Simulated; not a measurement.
# LaO4, a composed functional: a self-consistent calculation at fixed positions

Program: an electronic-structure code (development build), plane waves with its own PAW datasets. The cell is a crystal's, with a point defect. It was generated, and needn't be a real material.

## Input

Lengths are in Å, energies in eV and positions fractional. Keys for the starting density, mixing and convergence are left out.

```yaml
crystal:
  lattice:
    - [-1.868363, 1.943079, 3.222616]
    - [3.847536, 0.034267, 0.045819]
    - [1.936896, 5.845123, -3.191102]
  atoms:
    - { symbol: La, position: [0.965129, 0.001149, 0.99707] }
    - { symbol: O, position: [0.1364, 0.436159, 0.284944] }
    - { symbol: O, position: [0.645356, 0.438197, 0.799723] }
    - { symbol: O, position: [0.400354, 0.595088, 0.201601] }
    - { symbol: O, position: [0.918298, 0.614959, 0.710684] }
kpoints:
  mp_grid: { grid: [5, 5, 3], shift: [0.0, 0.0, 0.0] }
magnetization:
  spin_polarized: false
scf:
  occupations: { method: fermi_dirac, width: 0.023 }
  lower_state_search: "off"
hamiltonian:
  pseudopotentials: { kind: paw }
  xc: { exchange: rpbe, correlation: lda }
basis:
  ecutwfc: 420
```

## Result

- Free energy: -8626.4850 eV per cell, -1725.2970 eV per atom (its zero depends on the PAW datasets)
- Energy extrapolated to zero smearing: -8626.4779 eV per cell
- Valence electrons: 35
- k-points at the start of the run: 38
- Spin: not polarised

Electrons near each atom are the smooth valence density's integral over a sphere (radii in Å: La 1.40, O 0.95). The spheres may overlap, only waves up to 11 Å⁻¹ are summed, and the values aren't ionic charges.

| Atom | Electrons |
|---|---|
| La 1 | 8.16 |
| O 2 | 6.39 |
| O 3 | 6.27 |
| O 4 | 6.43 |
| O 5 | 6.23 |

Long-wave Fourier components of the smooth valence density, as its integral over the cell times exp(-iG·r), in electrons:

| h k l | d, Å | Re | Im |
|---|---|---|---|
| 0 0 1 | 6.650 | 9.16 | 0.15 |
| 1 0 0 | 3.787 | 5.90 | 0.99 |
| 0 1 1 | 3.375 | 3.58 | 0.28 |
| 1 0 1 | 3.348 | -10.6 | 3.54 |
| 0 1 0 | 3.341 | -11.1 | 2.07 |
| 0 0 2 | 3.325 | -10.9 | 0.02 |
| 1 -1 0 | 3.297 | 4.44 | 0.96 |
| 1 -1 -1 | 3.273 | -10.6 | 1.43 |
| 1 0 -1 | 3.237 | 11.7 | -0.26 |
| 0 1 2 | 2.761 | 19.8 | -1.91 |
| 1 -1 1 | 2.713 | 19.6 | 0.50 |
| 0 1 -1 | 2.706 | 3.28 | -0.50 |
| 1 -1 -2 | 2.674 | 2.55 | 0.65 |
| 1 0 2 | 2.549 | 1.09 | 1.05 |

This state isn't known to be the ground state.
